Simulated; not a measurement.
# VRh, a composed functional: a self-consistent calculation at fixed positions

Program: an electronic-structure code (development build), plane waves with its own PAW datasets. The cell is a known structure type with other elements put in, then strained and with its atoms displaced. It was generated, and needn't be a real material.

## Input

Lengths are in Å, energies in eV and positions fractional. Keys for the starting density, mixing and convergence are left out.

```yaml
crystal:
  lattice:
    - [2.693448, -0.013417, -0.030292]
    - [-0.013417, 2.760067, -0.014598]
    - [-0.042837, -0.020643, 3.705698]
  atoms:
    - { symbol: V, position: [0.993662, 0.004197, 0.001401], spin: 2.0 }
    - { symbol: Rh, position: [0.474845, 0.512159, 0.491204], spin: -1.0 }
kpoints:
  mp_grid: { grid: [7, 6, 5], shift: [0, 0, 0] }
magnetization:
  spin_polarized: true
scf:
  occupations: { method: gaussian, width: 0.0378 }
hamiltonian:
  pseudopotentials: { kind: paw }
  xc:
    exchange: pbe
    correlation: pbe
    exx: { coeff: 0.344, omega: 0.333 }
basis:
  ecutwfc: 420
```

## Result

- Free energy: -9317.1412 eV per cell, -4658.5706 eV per atom (its zero depends on the PAW datasets)
- Energy extrapolated to zero smearing: -9317.1411 eV per cell
- Valence electrons: 30
- k-points at the start of the run: 106
- Spin: collinear
- Total spin moment of the cell: about 1.6 μB

Electrons near each atom are the smooth valence density's integral over a sphere (radii in Å: V 1.40, Rh 1.40). The spheres may overlap, only waves up to 11 Å⁻¹ are summed, and the values aren't ionic charges. The spin moments are the program's own, from other spheres that don't overlap.

| Atom | Electrons | Spin moment, μB |
|---|---|---|
| V 1 | 12.28 | 1.65 |
| Rh 2 | 16.60 | -0.26 |

Long-wave Fourier components of the smooth valence density, as the integral over the cell of the density times exp(-iG·r), in electrons:

| h k l | d, Å | Re | Im |
|---|---|---|---|
| 0 0 1 | 3.705 | -2.98 | -0.78 |
| 0 1 0 | 2.760 | -2.20 | 0.56 |
| 1 0 0 | 2.693 | -2.02 | -1.24 |
| 0 1 -1 | 2.225 | 14.0 | -1.12 |
| 1 0 -1 | 2.202 | 13.8 | 1.08 |
| 0 1 1 | 2.202 | 13.9 | -0.38 |
| 1 0 1 | 2.155 | 13.3 | 1.75 |
| 1 -1 0 | 1.937 | 11.5 | 1.83 |
| 1 1 0 | 1.918 | 11.5 | 0.58 |
| 0 0 2 | 1.852 | 10.9 | 0.55 |
| 1 -1 -1 | 1.723 | -0.36 | -0.56 |
| 1 1 -1 | 1.720 | -0.43 | -0.03 |
| 1 -1 1 | 1.710 | -0.20 | -1.17 |
| 1 1 1 | 1.687 | -0.33 | -0.64 |

This state isn't known to be the ground state.
